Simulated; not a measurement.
# Li2Be2B2Se6, r2SCAN: a self-consistent calculation at fixed positions

Program: an electronic-structure code (development build), plane waves with its own PAW datasets. The cell is a known structure type with other elements put in, then strained and with its atoms displaced. It was generated, and needn't be a real material.

## Input

Lengths are in Å, energies in eV and positions fractional. Keys for the starting density, mixing and convergence are left out.

```yaml
crystal:
  lattice:
    - [6.105554, 0.109885, 0.123417]
    - [3.093912, 5.309884, 0.066373]
    - [2.582187, 1.963554, 7.019016]
  atoms:
    - { symbol: Li, position: [0.736665, 0.133623, 0.166194] }
    - { symbol: Li, position: [0.261096, 0.869648, 0.833271] }
    - { symbol: Be, position: [0.352062, 0.730475, 0.346005] }
    - { symbol: Be, position: [0.631622, 0.282484, 0.659035] }
    - { symbol: B, position: [0.076795, 0.4005, 0.265821] }
    - { symbol: B, position: [0.931828, 0.597634, 0.728946] }
    - { symbol: Se, position: [0.129934, 0.684283, 0.209108] }
    - { symbol: Se, position: [0.87062, 0.317744, 0.791182] }
    - { symbol: Se, position: [0.332308, 0.10195, 0.258176] }
    - { symbol: Se, position: [0.666218, 0.903881, 0.743294] }
    - { symbol: Se, position: [0.254828, 0.573928, 0.659029] }
    - { symbol: Se, position: [0.749463, 0.4212, 0.335536] }
kpoints:
  mp_grid: { grid: [4, 4, 3], shift: [0.0, 0.0, 0.0] }
magnetization:
  spin_polarized: false
scf:
  occupations: { method: fermi_dirac, width: 0.0163 }
  lower_state_search: "off"
hamiltonian:
  pseudopotentials: { kind: paw }
  xc: r2scan
basis:
  ecutwfc: 500
```

## Result

- Free energy: -33783.6041 eV per cell, -2815.3003 eV per atom (its zero depends on the PAW datasets)
- Energy extrapolated to zero smearing: -33783.6041 eV per cell
- Valence electrons: 112
- k-points at the start of the run: 26
- Spin: not polarised

Electrons near each atom are the smooth valence density's integral over a sphere (radii in Å: Li 1.40, Be 1.31, B 1.15, Se 1.40). The spheres may overlap, only waves up to 11 Å⁻¹ are summed, and the values aren't ionic charges.

| Atom | Electrons |
|---|---|
| Li 1 | 2.78 |
| Li 2 | 2.75 |
| Be 3 | 2.42 |
| Be 4 | 2.47 |
| B 5 | 3.90 |
| B 6 | 3.82 |
| Se 7 | 15.52 |
| Se 8 | 15.52 |
| Se 9 | 15.66 |
| Se 10 | 15.58 |
| Se 11 | 15.65 |
| Se 12 | 15.56 |

Long-wave Fourier components of the smooth valence density, as its integral over the cell times exp(-iG·r), in electrons:

| h k l | d, Å | Re | Im |
|---|---|---|---|
| 0 0 1 | 6.964 | -9.08 | -0.26 |
| 1 1 1 | 5.133 | -8.19 | -0.59 |
| 1 0 0 | 5.124 | 6.70 | -0.25 |
| 0 1 0 | 5.064 | -14.0 | -0.75 |
| 1 1 0 | 4.813 | -0.34 | 0.36 |
| 0 1 1 | 4.738 | 4.98 | 0.18 |
| 1 0 1 | 4.566 | -12.9 | 0.15 |
| 1 0 -1 | 3.794 | 22.1 | 0.87 |
| 1 1 2 | 3.676 | 45.0 | -0.03 |
| 0 1 -1 | 3.659 | 15.2 | -0.12 |
| 0 0 2 | 3.482 | -60.8 | -0.21 |
| 1 1 -1 | 3.341 | 3.26 | -0.18 |
| 0 1 2 | 3.309 | 17.7 | 1.48 |
| 1 0 2 | 3.177 | -26.4 | -0.33 |

This state isn't known to be the ground state.
